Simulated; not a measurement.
# H3LiEu, PBE: a self-consistent calculation at fixed positions

Program: an electronic-structure code (development build), plane waves with its own PAW datasets. The cell is disordered. It was generated, and needn't be a real material.

## Input

Lengths are in Å, energies in eV and positions fractional. Keys for the starting density, mixing and convergence are left out.

```yaml
crystal:
  lattice:
    - [3.251599, 0.299447, 0.433009]
    - [0.455033, 3.873651, 0.593436]
    - [0.583822, -0.345179, 4.420365]
  atoms:
    - { symbol: H, position: [0.47282, 0.297352, 0.216288] }
    - { symbol: H, position: [0.196721, 0.102132, 0.296742] }
    - { symbol: H, position: [0.02215, 0.617928, 0.599413] }
    - { symbol: Li, position: [0.449761, 0.077224, 0.669017] }
    - { symbol: Eu, position: [0.900009, 0.697024, 0.115898] }
kpoints:
  mp_grid: { grid: [6, 5, 4], shift: [0.5, 0.0, 0.5] }
magnetization:
  spin_polarized: false
scf:
  occupations: { method: fermi_dirac }
  lower_state_search: "off"
hamiltonian:
  pseudopotentials: { kind: paw }
  xc: pbe
basis:
  ecutwfc: 420
```

## Result

- Free energy: -9012.2397 eV per cell, -1802.4479 eV per atom (its zero depends on the PAW datasets)
- Energy extrapolated to zero smearing: -9011.8595 eV per cell
- Valence electrons: 23
- k-points at the start of the run: 60
- Spin: not polarised

Electrons near each atom are the smooth valence density's integral over a sphere (radii in Å: H 0.66, Li 1.40, Eu 1.40). The spheres may overlap, only waves up to 11 Å⁻¹ are summed, and the values aren't ionic charges.

| Atom | Electrons |
|---|---|
| H 1 | 0.64 |
| H 2 | 0.62 |
| H 3 | 0.62 |
| Li 4 | 2.68 |
| Eu 5 | 14.87 |

Long-wave Fourier components of the smooth valence density, as its integral over the cell times exp(-iG·r), in electrons:

| h k l | d, Å | Re | Im |
|---|---|---|---|
| 0 0 1 | 4.325 | 7.44 | -7.52 |
| 0 1 0 | 3.844 | -2.22 | 9.36 |
| 1 0 0 | 3.118 | 6.56 | 4.41 |
| 0 1 1 | 2.923 | 2.49 | 9.41 |
| 1 0 1 | 2.877 | 9.00 | -1.04 |
| 0 1 -1 | 2.826 | -7.94 | 3.74 |
| 1 1 0 | 2.714 | -9.26 | 5.80 |
| 1 1 1 | 2.584 | -1.21 | 6.12 |
| 1 0 -1 | 2.284 | 1.73 | 8.07 |
| 1 -1 0 | 2.207 | 1.14 | -8.78 |
| 0 0 2 | 2.163 | -0.71 | -8.48 |
| 1 -1 1 | 2.097 | -1.43 | -6.80 |
| 1 1 -1 | 2.091 | -4.84 | 0.58 |
| 1 0 2 | 2.017 | 4.96 | -2.75 |

This state isn't known to be the ground state.
